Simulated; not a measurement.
# Co4Sb4S4, a composed functional: a self-consistent calculation at fixed positions

Program: an electronic-structure code (development build), plane waves with its own PAW datasets. The cell is strained, with displaced atoms. It was generated, and needn't be a real material.

## Input

Lengths are in Å, energies in eV and positions fractional. Keys for the starting density, mixing and convergence are left out.

```yaml
crystal:
  lattice:
    - [4.857232, 0.005011, -0.001182]
    - [0.005143, 5.974674, 3.593129]
    - [-0.006893, -6.042378, 3.702943]
  atoms:
    - { symbol: Co, position: [0.264775, 0.987339, 0.011359] }
    - { symbol: Co, position: [0.278042, 0.484506, 0.48236] }
    - { symbol: Co, position: [0.728779, 0.496666, 0.989756] }
    - { symbol: Co, position: [0.721785, 0.014698, 0.507781] }
    - { symbol: Sb, position: [0.063004, 0.669663, 0.315243] }
    - { symbol: Sb, position: [0.03052, 0.194628, 0.817956] }
    - { symbol: Sb, position: [0.943566, 0.183332, 0.294774] }
    - { symbol: Sb, position: [0.96258, 0.676672, 0.804347] }
    - { symbol: S, position: [0.470464, 0.794915, 0.178478] }
    - { symbol: S, position: [0.442484, 0.295081, 0.672403] }
    - { symbol: S, position: [0.535521, 0.331042, 0.193732] }
    - { symbol: S, position: [0.538589, 0.839554, 0.698753] }
kpoints:
  mp_grid: { grid: [4, 3, 3], shift: [0.5, 0.5, 0.5] }
magnetization:
  spin_polarized: false
scf:
  occupations: { method: fermi_dirac, width: 0.0108 }
  lower_state_search: "off"
hamiltonian:
  pseudopotentials: { kind: paw }
  xc:
    exchange: { pbe: { weight: 1.0, kappa: 0.729, mu: 0.1653 } }
    correlation: pbe
basis:
  ecutwfc: 420
```

## Result

- Free energy: -49727.4359 eV per cell, -4143.9530 eV per atom (its zero depends on the PAW datasets)
- Energy extrapolated to zero smearing: -49727.4350 eV per cell
- Valence electrons: 152
- k-points at the start of the run: 18
- Spin: not polarised

Electrons near each atom are the smooth valence density's integral over a sphere (radii in Å: Co 1.39, Sb 1.40, S 1.32). The spheres may overlap, only waves up to 11 Å⁻¹ are summed, and the values aren't ionic charges.

| Atom | Electrons |
|---|---|
| Co 1 | 16.94 |
| Co 2 | 17.11 |
| Co 3 | 17.07 |
| Co 4 | 16.98 |
| Sb 5 | 13.16 |
| Sb 6 | 13.22 |
| Sb 7 | 13.25 |
| Sb 8 | 13.17 |
| S 9 | 5.38 |
| S 10 | 5.41 |
| S 11 | 5.43 |
| S 12 | 5.30 |

Long-wave Fourier components of the smooth valence density, as its integral over the cell times exp(-iG·r), in electrons:

| h k l | d, Å | Re | Im |
|---|---|---|---|
| 0 0 1 | 6.287 | 0.95 | -1.44 |
| 0 1 0 | 6.186 | -2.13 | -3.24 |
| 0 1 -1 | 6.008 | 0.72 | 1.07 |
| 1 0 0 | 4.857 | 19.9 | -0.36 |
| 1 0 -1 | 3.846 | 7.18 | -0.16 |
| 1 0 1 | 3.841 | -1.58 | 1.75 |
| 1 1 0 | 3.821 | 2.19 | 0.83 |
| 1 -1 0 | 3.819 | -4.87 | 2.29 |
| 1 1 -1 | 3.781 | -2.95 | -45.2 |
| 1 -1 1 | 3.773 | 7.87 | -43.5 |
| 0 1 1 | 3.648 | 0.00 | 3.89 |
| 0 1 -2 | 3.538 | 1.06 | 8.57 |
| 0 2 -1 | 3.484 | 0.26 | 4.64 |
| 0 0 2 | 3.144 | 16.3 | 17.8 |

This state isn't known to be the ground state.
